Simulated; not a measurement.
# Li2InAu, a composed functional: a self-consistent calculation at fixed positions

Program: an electronic-structure code (development build), plane waves with its own PAW datasets. The cell is a crystal's, with a point defect. It was generated, and needn't be a real material.

## Input

Lengths are in Å, energies in eV and positions fractional. Keys for the starting density, mixing and convergence are left out.

```yaml
crystal:
  lattice:
    - [-0.003288, 3.348282, 3.348156]
    - [3.343722, -0.000404, 3.345272]
    - [3.341267, 3.342942, 0.002052]
  atoms:
    - { symbol: Li, position: [0.965701, 0.997486, 0.973123] }
    - { symbol: In, position: [0.287149, 0.231634, 0.244022] }
    - { symbol: Au, position: [0.770416, 0.737831, 0.727674] }
    - { symbol: Li, position: [0.593631, 0.510219, 0.431696] }
kpoints:
  mp_grid: { grid: [3, 3, 3], shift: [0, 0, 0] }
magnetization:
  spin_polarized: false
scf:
  occupations: { method: fermi_dirac }
hamiltonian:
  pseudopotentials: { kind: paw }
  xc:
    exchange: pbe
    correlation: pbe
    exx: { coeff: 0.145, omega: 0.176 }
basis:
  ecutwfc: 420
```

## Result

The hybrid ran on the mesh above. Its free energy and density were then corrected to a 5×5×5 mesh, by adding the change that a PBE run showed between the two meshes.

- Free energy: -19161.9610 eV per cell, -4790.4903 eV per atom (its zero depends on the PAW datasets)
- Valence electrons: 38
- k-points at the start of the run: 14
- Spin: not polarised

Electrons near each atom are the smooth valence density's integral over a sphere (radii in Å: Li 1.40, In 1.40, Au 1.40). The spheres may overlap, only waves up to 11 Å⁻¹ are summed, and the values aren't ionic charges.

| Atom | Electrons |
|---|---|
| Li 1 | 2.77 |
| In 2 | 11.38 |
| Au 3 | 17.76 |
| Li 4 | 2.77 |

Long-wave Fourier components of the smooth valence density, as its integral over the cell times exp(-iG·r), in electrons:

| h k l | d, Å | Re | Im |
|---|---|---|---|
| 1 0 0 | 3.867 | 0.01 | 6.80 |
| 0 1 0 | 3.863 | -0.03 | 5.19 |
| 1 1 1 | 3.862 | 1.86 | -3.65 |
| 0 0 1 | 3.859 | -1.46 | 4.32 |
| 1 0 1 | 3.346 | -17.1 | 1.89 |
| 1 1 0 | 3.346 | -17.5 | 0.88 |
| 0 1 1 | 3.344 | -16.9 | -2.95 |
| 2 1 1 | 2.368 | 17.0 | -2.42 |
| 1 -1 0 | 2.367 | 17.3 | -4.33 |
| 1 0 -1 | 2.365 | 16.8 | -5.26 |
| 1 2 1 | 2.365 | 17.8 | 1.88 |
| 0 1 -1 | 2.364 | 17.9 | -1.12 |
| 1 1 2 | 2.363 | 17.6 | 2.98 |
| 2 0 1 | 2.019 | 1.31 | -0.86 |

This state isn't known to be the ground state.
